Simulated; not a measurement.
# SnH6K2O5, r2SCAN: a self-consistent calculation at fixed positions

Program: an electronic-structure code (development build), plane waves with its own PAW datasets. The cell is a crystal's, with a point defect. It was generated, and needn't be a real material.

## Input

Lengths are in Å, energies in eV and positions fractional. Keys for the starting density, mixing and convergence are left out.

```yaml
crystal:
  lattice:
    - [3.345557, 1.923897, 4.374752]
    - [-3.390366, 1.947096, 4.398807]
    - [-0.002314, -3.866361, 4.384727]
  atoms:
    - { symbol: Sn, position: [0.003481, 0.002831, 0.003067] }
    - { symbol: H, position: [0.239268, 0.358494, 0.79693] }
    - { symbol: H, position: [0.796436, 0.239933, 0.354971] }
    - { symbol: H, position: [0.354793, 0.798437, 0.242125] }
    - { symbol: H, position: [0.759649, 0.640277, 0.204185] }
    - { symbol: H, position: [0.201923, 0.765189, 0.635424] }
    - { symbol: H, position: [0.647654, 0.19689, 0.759163] }
    - { symbol: K, position: [0.280604, 0.287571, 0.285035] }
    - { symbol: K, position: [0.712213, 0.711351, 0.711664] }
    - { symbol: O, position: [0.298988, 0.180566, 0.793571] }
    - { symbol: O, position: [0.799616, 0.297321, 0.178421] }
    - { symbol: O, position: [0.704341, 0.825899, 0.204369] }
    - { symbol: O, position: [0.202959, 0.700726, 0.827177] }
    - { symbol: O, position: [0.82297, 0.194806, 0.711323] }
kpoints:
  mp_grid: { grid: [4, 4, 4], shift: [0.5, 0.5, 0.5] }
magnetization:
  spin_polarized: false
scf:
  occupations: { method: methfessel_paxton, width: 0.0113 }
  lower_state_search: "off"
hamiltonian:
  pseudopotentials: { kind: paw }
  xc: r2scan
total_charge: -1
basis:
  ecutwfc: 500
```

## Result

- Free energy: -12059.0962 eV per cell, -861.3640 eV per atom (its zero depends on the PAW datasets)
- Energy extrapolated to zero smearing: -12059.0962 eV per cell
- Valence electrons: 69
- k-points at the start of the run: 32
- Spin: not polarised

Electrons near each atom are the smooth valence density's integral over a sphere (radii in Å: Sn 1.40, H 0.66, K 1.40, O 0.95). The spheres may overlap, only waves up to 11 Å⁻¹ are summed, and the values aren't ionic charges.

| Atom | Electrons |
|---|---|
| Sn 1 | 12.53 |
| H 2 | 1.01 |
| H 3 | 1.07 |
| H 4 | 0.56 |
| H 5 | 0.92 |
| H 6 | 0.87 |
| H 7 | 1.08 |
| K 8 | 7.84 |
| K 9 | 7.84 |
| O 10 | 5.87 |
| O 11 | 5.89 |
| O 12 | 5.80 |
| O 13 | 5.79 |
| O 14 | 5.90 |

Long-wave Fourier components of the smooth valence density, as its integral over the cell times exp(-iG·r), in electrons:

| h k l | d, Å | Re | Im |
|---|---|---|---|
| 0 1 0 | 5.353 | 11.2 | -5.24 |
| 0 0 1 | 5.307 | 14.4 | 4.70 |
| 1 0 0 | 5.302 | 10.2 | 4.45 |
| 1 1 1 | 4.386 | 11.6 | 4.79 |
| 0 1 1 | 4.367 | 4.47 | 2.30 |
| 1 0 1 | 4.355 | 13.7 | 0.12 |
| 1 1 0 | 4.353 | 3.44 | -1.25 |
| 1 -1 0 | 3.368 | 12.4 | 3.88 |
| 0 1 -1 | 3.364 | 13.3 | -0.06 |
| 1 0 -1 | 3.344 | 5.95 | -2.98 |
| 1 2 1 | 2.874 | 0.96 | 1.92 |
| 1 1 2 | 2.861 | 8.62 | -1.77 |
| 2 1 1 | 2.855 | 8.95 | 1.44 |
| 1 -1 1 | 2.848 | 7.67 | -3.58 |

This state isn't known to be the ground state.
